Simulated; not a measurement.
# Lu7Te2Pd2, PBE: a self-consistent calculation at fixed positions

Program: an electronic-structure code (development build), plane waves with its own PAW datasets. The cell is disordered. It was generated, and needn't be a real material.

## Input

Lengths are in Å, energies in eV and positions fractional. Keys for the starting density, mixing and convergence are left out.

```yaml
crystal:
  lattice:
    - [6.519189, -0.398782, 1.789699]
    - [-1.204432, 8.104411, -0.600036]
    - [-0.373596, 0.722795, 5.617066]
  atoms:
    - { symbol: Lu, position: [0.577766, 0.836878, 0.086427] }
    - { symbol: Te, position: [0.212376, 0.044578, 0.876934] }
    - { symbol: Lu, position: [0.078244, 0.266933, 0.471274] }
    - { symbol: Lu, position: [0.006079, 0.861554, 0.532822] }
    - { symbol: Pd, position: [0.427198, 0.164071, 0.191008] }
    - { symbol: Pd, position: [0.576882, 0.446204, 0.405414] }
    - { symbol: Lu, position: [0.720379, 0.525942, 0.848369] }
    - { symbol: Lu, position: [0.113112, 0.68645, 0.049104] }
    - { symbol: Lu, position: [0.865178, 0.202553, 0.023121] }
    - { symbol: Lu, position: [0.612043, 0.029932, 0.561667] }
    - { symbol: Te, position: [0.284139, 0.393364, 0.970374] }
kpoints:
  mp_grid: { grid: [3, 3, 3], shift: [0.5, 0.0, 0.0] }
magnetization:
  spin_polarized: false
scf:
  occupations: { method: fermi_dirac }
  lower_state_search: "off"
hamiltonian:
  pseudopotentials: { kind: paw }
  xc: pbe
basis:
  ecutwfc: 420
```

## Result

- Free energy: -131032.4371 eV per cell, -11912.0397 eV per atom (its zero depends on the PAW datasets)
- Energy extrapolated to zero smearing: -131032.2522 eV per cell
- Valence electrons: 243
- k-points at the start of the run: 14
- Spin: not polarised

Electrons near each atom are the smooth valence density's integral over a sphere (radii in Å: Lu 1.40, Te 1.40, Pd 1.40). The spheres may overlap, only waves up to 11 Å⁻¹ are summed, and the values aren't ionic charges.

| Atom | Electrons |
|---|---|
| Lu 1 | 22.84 |
| Te 2 | 14.34 |
| Lu 3 | 22.89 |
| Lu 4 | 22.86 |
| Pd 5 | 17.42 |
| Pd 6 | 17.07 |
| Lu 7 | 22.91 |
| Lu 8 | 22.91 |
| Lu 9 | 23.04 |
| Lu 10 | 22.88 |
| Te 11 | 14.35 |

Long-wave Fourier components of the smooth valence density, as its integral over the cell times exp(-iG·r), in electrons:

| h k l | d, Å | Re | Im |
|---|---|---|---|
| 0 1 0 | 7.969 | 17.7 | -20.0 |
| 1 0 0 | 6.461 | 4.50 | 11.4 |
| 1 -1 0 | 5.720 | 4.33 | -6.34 |
| 0 0 1 | 5.538 | 26.0 | -6.08 |
| 0 1 1 | 4.800 | -28.2 | 11.1 |
| 1 0 1 | 4.723 | -19.1 | 7.89 |
| 1 1 0 | 4.525 | -6.37 | -1.11 |
| 0 1 -1 | 4.331 | -13.4 | 15.9 |
| 1 -1 1 | 4.211 | -8.22 | 15.5 |
| 0 2 0 | 3.984 | -7.92 | 3.64 |
| 1 1 1 | 3.930 | 13.2 | -9.58 |
| 1 0 -1 | 3.827 | 4.33 | -21.4 |
| 1 -2 0 | 3.816 | -51.9 | 31.5 |
| 1 -1 -1 | 3.781 | -36.8 | -2.87 |

This state isn't known to be the ground state.
